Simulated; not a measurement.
# Ru, PBE: a self-consistent calculation at fixed positions

Program: an electronic-structure code (development build), plane waves with its own PAW datasets. The system is an isolated atom, molecule or cluster in a periodic box.

## Input

Lengths are in Å, energies in eV and positions fractional. Keys for the starting density, mixing and convergence are left out.

```yaml
crystal:
  lattice:
    - [8.122291, 0.0, 0.0]
    - [0.0, 8.122291, 0.0]
    - [0.0, 0.0, 8.122291]
  atoms:
    - { symbol: Ru, position: [0.5, 0.5, 0.5], spin: 4.0 }
kpoints:
  mp_grid: { grid: [1, 1, 1], shift: [0.0, 0.0, 0.0] }
magnetization:
  spin_polarized: true
scf:
  occupations: { method: fermi_dirac }
hamiltonian:
  pseudopotentials: { kind: paw }
  xc: pbe
basis:
  ecutwfc: 420
```

## Result

- Free energy: -5871.9851 eV per cell, -5871.9851 eV per atom (its zero depends on the PAW datasets)
- Energy extrapolated to zero smearing: -5871.9622 eV per cell
- Valence electrons: 16
- k-points at the start of the run: 1
- Spin: collinear
- Total spin moment of the cell: about 4.0 μB

Electrons near each atom are the smooth valence density's integral over a sphere (radii in Å: Ru 1.40). The spheres may overlap, only waves up to 11 Å⁻¹ are summed, and the values aren't ionic charges. The spin moments are the program's own, from other spheres that don't overlap.

| Atom | Electrons | Spin moment, μB |
|---|---|---|
| Ru 1 | 14.45 | 3.98 |

Long-wave Fourier components of the smooth valence density, as its integral over the cell times exp(-iG·r), in electrons:

| h k l | d, Å | Re | Im |
|---|---|---|---|
| 0 0 1 | 8.122 | -14.7 | 0.00 |
| 0 1 0 | 8.122 | -14.7 | 0.00 |
| 1 0 0 | 8.122 | -14.7 | 0.00 |
| 0 1 1 | 5.743 | 13.6 | 0.00 |
| 0 1 -1 | 5.743 | 13.6 | 0.00 |
| 1 0 1 | 5.743 | 13.6 | 0.00 |
| 1 0 -1 | 5.743 | 13.6 | 0.00 |
| 1 1 0 | 5.743 | 13.6 | 0.00 |
| 1 -1 0 | 5.743 | 13.6 | 0.00 |
| 1 1 1 | 4.689 | -12.7 | 0.00 |
| 1 1 -1 | 4.689 | -12.7 | 0.00 |
| 1 -1 1 | 4.689 | -12.7 | 0.00 |
| 1 -1 -1 | 4.689 | -12.7 | 0.00 |
| 0 0 2 | 4.061 | 11.9 | 0.00 |

This state isn't known to be the ground state.
